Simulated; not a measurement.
# BiBa2Te2, PBE with spin-orbit coupling: a self-consistent calculation at fixed positions

Program: an electronic-structure code (development build), plane waves with its own PAW datasets. The cell is a known structure type with other elements put in, then strained and with its atoms displaced. It was generated, and needn't be a real material.

## Input

Lengths are in Å, energies in eV and positions fractional. Keys for the starting density, mixing and convergence are left out.

```yaml
crystal:
  lattice:
    - [-2.452027, 3.941573, 5.073966]
    - [4.92343, 0.004018, 0.006279]
    - [2.458459, 3.941326, -5.070654]
  atoms:
    - { symbol: Bi, position: [0.981358, 0.001973, 0.991302] }
    - { symbol: Ba, position: [0.712899, 0.206411, 0.266887] }
    - { symbol: Ba, position: [0.27199, 0.735753, 0.738299] }
    - { symbol: Te, position: [0.71083, 0.495512, 0.715197] }
    - { symbol: Te, position: [0.313235, 0.507346, 0.307583] }
kpoints:
  mp_grid: { grid: [3, 4, 3], shift: [0.5, 0.0, 0.0] }
magnetization:
  noncollinear: true
  spin_orbit: true
scf:
  occupations: { method: fermi_dirac }
hamiltonian:
  pseudopotentials: { kind: paw_fr }
  xc: pbe
basis:
  ecutwfc: 420
```

## Result

- Free energy: -38317.8216 eV per cell, -7663.5643 eV per atom (its zero depends on the PAW datasets)
- Energy extrapolated to zero smearing: -38317.7771 eV per cell
- Valence electrons: 67
- k-points at the start of the run: 19
- Spin: spinor wavefunctions, with every site's spin moment under 0.01 μB

Electrons near each atom are the smooth valence density's integral over a sphere (radii in Å: Bi 1.40, Ba 1.40, Te 1.40). The spheres may overlap, only waves up to 11 Å⁻¹ are summed, and the values aren't ionic charges.

| Atom | Electrons |
|---|---|
| Bi 1 | 12.86 |
| Ba 2 | 7.34 |
| Ba 3 | 7.34 |
| Te 4 | 14.11 |
| Te 5 | 14.10 |

Long-wave Fourier components of the smooth valence density, as its integral over the cell times exp(-iG·r), in electrons:

| h k l | d, Å | Re | Im |
|---|---|---|---|
| 1 0 0 | 6.229 | 1.13 | 1.99 |
| 0 0 1 | 6.223 | 3.45 | 1.25 |
| 1 0 -1 | 5.075 | 25.5 | -0.17 |
| 0 1 0 | 4.434 | -12.6 | 0.29 |
| 1 -1 -1 | 4.425 | -11.6 | 0.45 |
| 0 1 1 | 4.179 | 7.54 | -1.95 |
| 1 -1 0 | 4.173 | 6.49 | 2.39 |
| 1 0 1 | 3.941 | 1.51 | 4.85 |
| 1 1 0 | 3.230 | 22.7 | 1.97 |
| 0 1 -1 | 3.226 | 20.9 | 1.23 |
| 1 -1 -2 | 3.222 | 21.6 | -0.12 |
| 2 -1 -1 | 3.221 | 21.6 | 0.68 |
| 2 0 0 | 3.114 | -14.2 | 3.60 |
| 0 0 2 | 3.112 | -15.1 | 3.44 |

This state isn't known to be the ground state.
